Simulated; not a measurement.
# Ru2As4, HSE06: a self-consistent calculation at fixed positions

Program: an electronic-structure code (development build), plane waves with its own PAW datasets. The cell is a known structure type with other elements put in, at an estimated volume. It was generated, and needn't be a real material.

## Input

Lengths are in Å, energies in eV and positions fractional. Keys for the starting density, mixing and convergence are left out.

```yaml
crystal:
  lattice:
    - [5.693463, 0.0, 0.0]
    - [0.0, 5.693463, 0.0]
    - [0.0, 0.0, 3.931158]
  atoms:
    - { symbol: Ru, position: [0.0, 0.0, 0.0] }
    - { symbol: Ru, position: [0.5, 0.5, 0.5] }
    - { symbol: As, position: [0.3053, 0.3053, 0.0] }
    - { symbol: As, position: [0.1947, 0.8053, 0.5] }
    - { symbol: As, position: [0.6947, 0.6947, 0.0] }
    - { symbol: As, position: [0.8053, 0.1947, 0.5] }
kpoints:
  mp_grid: { grid: [2, 2, 4], shift: [0, 0, 0] }
magnetization:
  spin_polarized: false
scf:
  occupations: { method: fermi_dirac, width: 0.0657 }
hamiltonian:
  pseudopotentials: { kind: paw }
  xc: hse06
basis:
  ecutwfc: 420
```

## Result

The hybrid ran on the mesh above. Its free energy and density were then corrected to a 3×3×5 mesh, by adding the change that a PBE run showed between the two meshes.

- Free energy: -31189.6685 eV per cell, -5198.2781 eV per atom (its zero depends on the PAW datasets)
- Valence electrons: 92
- k-points at the start of the run: 9
- Spin: not polarised

Electrons near each atom are the smooth valence density's integral over a sphere (radii in Å: Ru 1.40, As 1.40). The spheres may overlap, only waves up to 11 Å⁻¹ are summed, and the values aren't ionic charges.

| Atom | Electrons |
|---|---|
| Ru 1 | 15.36 |
| Ru 2 | 15.36 |
| As 3 | 13.95 |
| As 4 | 13.95 |
| As 5 | 13.95 |
| As 6 | 13.95 |

Long-wave Fourier components of the smooth valence density, as its integral over the cell times exp(-iG·r), in electrons:

| h k l | d, Å | Re | Im |
|---|---|---|---|
| 1 1 0 | 4.026 | 29.5 | 0.00 |
| 1 -1 0 | 4.026 | 29.5 | 0.00 |
| 0 1 1 | 3.235 | 6.39 | 0.00 |
| 0 1 -1 | 3.235 | 6.39 | 0.00 |
| 1 0 1 | 3.235 | 6.39 | 0.00 |
| 1 0 -1 | 3.235 | 6.39 | 0.00 |
| 0 2 0 | 2.847 | -11.3 | 0.00 |
| 2 0 0 | 2.847 | -11.3 | 0.00 |
| 1 1 1 | 2.813 | -33.6 | 0.00 |
| 1 1 -1 | 2.813 | -33.6 | 0.00 |
| 1 -1 1 | 2.813 | 33.6 | 0.00 |
| 1 -1 -1 | 2.813 | 33.6 | 0.00 |
| 1 2 0 | 2.546 | 21.3 | 0.00 |
| 1 -2 0 | 2.546 | -21.3 | 0.00 |

This state isn't known to be the ground state.
